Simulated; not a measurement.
# DyMg, PBE: a self-consistent calculation at fixed positions

Program: an electronic-structure code (development build), plane waves with its own PAW datasets. The cell is a known structure type with other elements put in, then strained and with its atoms displaced. It was generated, and needn't be a real material.

## Input

Lengths are in Å, energies in eV and positions fractional. Keys for the starting density, mixing and convergence are left out.

```yaml
crystal:
  lattice:
    - [3.806283, -0.04054, 0.049079]
    - [-0.04054, 3.830244, -0.045953]
    - [0.049079, -0.045953, 3.824973]
  atoms:
    - { symbol: Dy, position: [0.033613, 0.010515, 0.987231] }
    - { symbol: Mg, position: [0.459875, 0.525124, 0.465986] }
kpoints:
  mp_grid: { grid: [5, 5, 5], shift: [0.0, 0.0, 0.0] }
magnetization:
  spin_polarized: true
scf:
  occupations: { method: fermi_dirac }
hamiltonian:
  pseudopotentials: { kind: paw }
  xc: pbe
basis:
  ecutwfc: 420
```

## Result

- Free energy: -12529.2859 eV per cell, -6264.6429 eV per atom (its zero depends on the PAW datasets)
- Energy extrapolated to zero smearing: -12529.1980 eV per cell
- Valence electrons: 30
- k-points at the start of the run: 63
- Spin: collinear
- Total spin moment of the cell: about 4.9 μB

Electrons near each atom are the smooth valence density's integral over a sphere (radii in Å: Dy 1.40, Mg 1.40). The spheres may overlap, only waves up to 11 Å⁻¹ are summed, and the values aren't ionic charges. The spin moments are the program's own, from other spheres that don't overlap.

| Atom | Electrons | Spin moment, μB |
|---|---|---|
| Dy 1 | 17.79 | 4.67 |
| Mg 2 | 8.97 | 0.02 |

Long-wave Fourier components of the smooth valence density, as the integral over the cell of the density times exp(-iG·r), in electrons:

| h k l | d, Å | Re | Im |
|---|---|---|---|
| 0 1 0 | 3.829 | 6.77 | 0.28 |
| 0 0 1 | 3.823 | 6.83 | -0.51 |
| 1 0 0 | 3.805 | 6.60 | -5.03 |
| 0 1 -1 | 2.738 | 17.9 | -4.17 |
| 1 0 1 | 2.732 | 17.7 | 1.51 |
| 1 -1 0 | 2.727 | 17.8 | 1.01 |
| 0 1 1 | 2.674 | 18.2 | 0.54 |
| 1 1 0 | 2.671 | 17.7 | -2.52 |
| 1 0 -1 | 2.663 | 17.7 | -3.05 |
| 1 -1 1 | 2.258 | 5.00 | -4.22 |
| 1 1 1 | 2.191 | 3.75 | -3.72 |
| 1 1 -1 | 2.188 | 3.07 | -2.66 |
| 1 -1 -1 | 2.184 | 3.50 | -3.32 |
| 0 2 0 | 1.914 | 13.5 | -2.83 |

This state isn't known to be the ground state. An open f shell has many self-consistent states, and a run often ends in a higher one.
